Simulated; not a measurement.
# YCo2Si2, PBE0: a self-consistent calculation at fixed positions

Program: an electronic-structure code (development build), plane waves with its own PAW datasets. The cell is a known structure type with other elements put in, at an estimated volume. It was generated, and needn't be a real material.

## Input

Lengths are in Å, energies in eV and positions fractional. Keys for the starting density, mixing and convergence are left out.

```yaml
crystal:
  lattice:
    - [0.0, 3.935439, 0.0]
    - [3.935439, 0.0, 0.0]
    - [1.96772, 1.96772, -4.92895]
  atoms:
    - { symbol: "Y", position: [0.0, 0.0, 0.0] }
    - { symbol: Co, position: [0.75, 0.25, 0.5] }
    - { symbol: Co, position: [0.25, 0.75, 0.5] }
    - { symbol: Si, position: [0.3745, 0.3745, 0.251] }
    - { symbol: Si, position: [0.6255, 0.6255, 0.749] }
kpoints:
  mp_grid: { grid: [3, 3, 2], shift: [0, 0, 0] }
magnetization:
  spin_polarized: false
scf:
  occupations: { method: fermi_dirac }
hamiltonian:
  pseudopotentials: { kind: paw }
  xc: pbe0
basis:
  ecutwfc: 420
```

## Result

The hybrid ran on the mesh above. Its free energy and density were then corrected to a 5×5×4 mesh, by adding the change that a PBE run showed between the two meshes.

- Free energy: -15375.5173 eV per cell, -3075.1035 eV per atom (its zero depends on the PAW datasets)
- Valence electrons: 53
- k-points at the start of the run: 8
- Spin: not polarised

Electrons near each atom are the smooth valence density's integral over a sphere (radii in Å: Y 1.40, Co 1.39, Si 1.40). The spheres may overlap, only waves up to 11 Å⁻¹ are summed, and the values aren't ionic charges.

| Atom | Electrons |
|---|---|
| Y 1 | 8.85 |
| Co 2 | 17.02 |
| Co 3 | 17.02 |
| Si 4 | 3.72 |
| Si 5 | 3.72 |

Long-wave Fourier components of the smooth valence density, as its integral over the cell times exp(-iG·r), in electrons:

| h k l | d, Å | Re | Im |
|---|---|---|---|
| 0 0 1 | 4.929 | -22.3 | 0.00 |
| 0 1 0 | 3.655 | 4.02 | 0.00 |
| 0 1 1 | 3.655 | 4.02 | 0.00 |
| 1 0 0 | 3.655 | 4.02 | 0.00 |
| 1 0 1 | 3.655 | 4.02 | 0.00 |
| 1 1 1 | 2.783 | -18.0 | 0.00 |
| 1 -1 0 | 2.783 | -18.0 | 0.00 |
| 0 1 2 | 2.522 | 4.94 | 0.00 |
| 0 1 -1 | 2.522 | 4.95 | 0.00 |
| 1 0 2 | 2.522 | 4.94 | 0.00 |
| 1 0 -1 | 2.522 | 4.95 | 0.00 |
| 0 0 2 | 2.465 | 25.3 | 0.00 |
| 1 1 0 | 2.423 | 26.1 | 0.00 |
| 1 1 2 | 2.423 | 26.1 | 0.00 |

This state isn't known to be the ground state.
